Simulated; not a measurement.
# KErTe2, BLYP: a self-consistent calculation at fixed positions

Program: an electronic-structure code (development build), plane waves with its own PAW datasets. The cell is disordered. It was generated, and needn't be a real material.

## Input

Lengths are in Å, energies in eV and positions fractional. Keys for the starting density, mixing and convergence are left out.

```yaml
crystal:
  lattice:
    - [5.773076, 0.098676, -0.801807]
    - [-0.752969, 5.771564, -0.187777]
    - [-0.740145, 0.153818, 4.453627]
  atoms:
    - { symbol: K, position: [0.548401, 0.298335, 0.335753] }
    - { symbol: Er, position: [0.946225, 0.033778, 0.981306] }
    - { symbol: Te, position: [0.414413, 0.751335, 0.867801] }
    - { symbol: Te, position: [0.067084, 0.550421, 0.300863] }
kpoints:
  mp_grid: { grid: [3, 3, 4], shift: [0.0, 0.0, 0.5] }
magnetization:
  spin_polarized: false
scf:
  occupations: { method: fermi_dirac }
  lower_state_search: "off"
hamiltonian:
  pseudopotentials: { kind: paw }
  xc: blyp
basis:
  ecutwfc: 420
```

## Result

- Free energy: -27648.6706 eV per cell, -6912.1677 eV per atom (its zero depends on the PAW datasets)
- Energy extrapolated to zero smearing: -27648.3547 eV per cell
- Valence electrons: 63
- k-points at the start of the run: 18
- Spin: not polarised

Electrons near each atom are the smooth valence density's integral over a sphere (radii in Å: K 1.40, Er 1.40, Te 1.40). The spheres may overlap, only waves up to 11 Å⁻¹ are summed, and the values aren't ionic charges.

| Atom | Electrons |
|---|---|
| K 1 | 7.89 |
| Er 2 | 19.95 |
| Te 3 | 14.13 |
| Te 4 | 14.18 |

Long-wave Fourier components of the smooth valence density, as its integral over the cell times exp(-iG·r), in electrons:

| h k l | d, Å | Re | Im |
|---|---|---|---|
| 0 1 0 | 5.790 | 3.55 | 6.94 |
| 1 0 0 | 5.535 | 11.6 | -3.92 |
| 0 0 1 | 4.313 | 18.4 | -6.14 |
| 1 -1 0 | 4.228 | -3.45 | 14.2 |
| 1 0 -1 | 4.031 | 8.03 | 12.7 |
| 1 1 0 | 3.807 | 17.0 | 4.75 |
| 0 1 -1 | 3.474 | 28.5 | -7.38 |
| 0 1 1 | 3.444 | 10.5 | 18.5 |
| 1 -1 -1 | 3.418 | 24.2 | 9.33 |
| 1 1 -1 | 3.208 | 2.91 | -18.0 |
| 1 0 1 | 2.998 | 8.69 | -6.48 |
| 0 2 0 | 2.895 | 7.31 | -8.15 |
| 2 0 0 | 2.768 | 24.7 | 7.16 |
| 1 -1 1 | 2.734 | 2.01 | 20.4 |

This state isn't known to be the ground state.
